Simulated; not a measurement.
# S4GeHgRu2, r2SCAN: a self-consistent calculation at fixed positions

Program: an electronic-structure code (development build), plane waves with its own PAW datasets. The cell is a known structure type with other elements put in, then strained and with its atoms displaced. It was generated, and needn't be a real material.

## Input

Lengths are in Å, energies in eV and positions fractional. Keys for the starting density, mixing and convergence are left out.

```yaml
crystal:
  lattice:
    - [-0.042165, 5.661311, -0.03355]
    - [5.610809, -0.042165, 0.066652]
    - [2.720295, 2.841801, -5.437491]
  atoms:
    - { symbol: S, position: [0.403702, 0.389173, 0.728956] }
    - { symbol: S, position: [0.600062, 0.189997, 0.241491] }
    - { symbol: S, position: [0.886964, 0.902471, 0.73541] }
    - { symbol: S, position: [0.142695, 0.608481, 0.276839] }
    - { symbol: Ge, position: [0.492035, 0.413945, 0.010587] }
    - { symbol: Hg, position: [0.047307, 0.987633, 0.991489] }
    - { symbol: Ru, position: [0.725439, 0.267571, 0.51126] }
    - { symbol: Ru, position: [0.252002, 0.748422, 0.514854] }
kpoints:
  mp_grid: { grid: [4, 4, 4], shift: [0.5, 0.0, 0.0] }
magnetization:
  spin_polarized: false
scf:
  occupations: { method: fermi_dirac, width: 0.1186 }
  lower_state_search: "off"
hamiltonian:
  pseudopotentials: { kind: paw }
  xc: r2scan
basis:
  ecutwfc: 500
```

## Result

- Free energy: -33532.6360 eV per cell, -4191.5795 eV per atom (its zero depends on the PAW datasets)
- Energy extrapolated to zero smearing: -33532.5041 eV per cell
- Valence electrons: 90
- k-points at the start of the run: 32
- Spin: not polarised

Electrons near each atom are the smooth valence density's integral over a sphere (radii in Å: S 1.32, Ge 1.40, Hg 1.40, Ru 1.40). The spheres may overlap, only waves up to 11 Å⁻¹ are summed, and the values aren't ionic charges.

| Atom | Electrons |
|---|---|
| S 1 | 5.80 |
| S 2 | 5.75 |
| S 3 | 5.35 |
| S 4 | 5.40 |
| Ge 5 | 13.42 |
| Hg 6 | 18.67 |
| Ru 7 | 15.25 |
| Ru 8 | 15.05 |

Long-wave Fourier components of the smooth valence density, as its integral over the cell times exp(-iG·r), in electrons:

| h k l | d, Å | Re | Im |
|---|---|---|---|
| 0 0 1 | 5.453 | 0.59 | 2.34 |
| 1 0 1 | 5.048 | 5.00 | -2.40 |
| 0 1 0 | 5.036 | 3.18 | -6.31 |
| 1 0 0 | 5.000 | 0.74 | -6.02 |
| 0 1 1 | 4.941 | 6.82 | -1.90 |
| 1 -1 0 | 4.014 | 1.06 | -14.8 |
| 1 1 1 | 3.955 | 0.76 | 4.12 |
| 1 -1 1 | 3.272 | 40.2 | 2.35 |
| 1 1 0 | 3.215 | 43.8 | 14.3 |
| 1 -1 -1 | 3.195 | 41.4 | -16.3 |
| 1 1 2 | 3.189 | 40.4 | -11.3 |
| 0 1 -1 | 3.084 | 7.36 | -6.75 |
| 1 0 2 | 3.075 | 2.39 | -0.25 |
| 1 0 -1 | 3.043 | 4.06 | -5.19 |

This state isn't known to be the ground state.
